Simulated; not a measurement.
# Se4Mo2Cu2, a composed functional: a self-consistent calculation at fixed positions

Program: an electronic-structure code (development build), plane waves with its own PAW datasets. The cell is disordered. It was generated, and needn't be a real material.

## Input

Lengths are in Å, energies in eV and positions fractional. Keys for the starting density, mixing and convergence are left out.

```yaml
crystal:
  lattice:
    - [4.088358, 4.207954, 0.818198]
    - [-2.185001, 5.69648, 1.387517]
    - [-1.633242, 1.008042, 5.51176]
  atoms:
    - { symbol: Se, position: [0.465281, 0.211655, 0.849195] }
    - { symbol: Se, position: [0.069949, 0.284344, 0.595515] }
    - { symbol: Mo, position: [0.399761, 0.72406, 0.756971] }
    - { symbol: Mo, position: [0.784185, 0.956502, 0.403262] }
    - { symbol: Cu, position: [0.940416, 0.49764, 0.928542] }
    - { symbol: Cu, position: [0.619528, 0.505988, 0.300151] }
    - { symbol: Se, position: [0.239626, 0.976463, 0.214201] }
    - { symbol: Se, position: [0.95489, 0.904603, 0.960495] }
kpoints:
  mp_grid: { grid: [4, 4, 4], shift: [0.5, 0.0, 0.5] }
magnetization:
  spin_polarized: false
scf:
  occupations: { method: fermi_dirac }
  lower_state_search: "off"
hamiltonian:
  pseudopotentials: { kind: paw }
  xc: { exchange: r2scan, correlation: pbe }
basis:
  ecutwfc: 500
```

## Result

- Free energy: -45097.0275 eV per cell, -5637.1284 eV per atom (its zero depends on the PAW datasets)
- Energy extrapolated to zero smearing: -45096.8718 eV per cell
- Valence electrons: 130
- k-points at the start of the run: 32
- Spin: not polarised

Electrons near each atom are the smooth valence density's integral over a sphere (radii in Å: Se 1.40, Mo 1.40, Cu 1.40). The spheres may overlap, only waves up to 11 Å⁻¹ are summed, and the values aren't ionic charges.

| Atom | Electrons |
|---|---|
| Se 1 | 14.95 |
| Se 2 | 14.96 |
| Mo 3 | 12.11 |
| Mo 4 | 12.08 |
| Cu 5 | 18.25 |
| Cu 6 | 18.19 |
| Se 7 | 15.07 |
| Se 8 | 15.04 |

Long-wave Fourier components of the smooth valence density, as its integral over the cell times exp(-iG·r), in electrons:

| h k l | d, Å | Re | Im |
|---|---|---|---|
| 1 0 0 | 5.244 | 9.97 | 3.60 |
| 0 0 1 | 5.085 | 14.5 | 4.74 |
| 0 1 1 | 4.937 | 9.25 | 0.45 |
| 0 1 0 | 4.914 | -0.43 | -2.72 |
| 1 1 0 | 4.885 | 0.57 | -16.7 |
| 1 1 1 | 4.266 | -18.7 | -8.38 |
| 1 0 -1 | 4.029 | -0.69 | -9.95 |
| 1 0 1 | 3.362 | 20.0 | 5.68 |
| 1 -1 -1 | 3.165 | 5.88 | -10.9 |
| 1 2 1 | 3.097 | 12.5 | 22.3 |
| 1 1 -1 | 3.069 | 8.31 | 28.7 |
| 1 -1 0 | 2.967 | 9.02 | -15.6 |
| 2 1 0 | 2.947 | -34.5 | 0.31 |
| 0 1 2 | 2.911 | -1.67 | -12.7 |

This state isn't known to be the ground state.
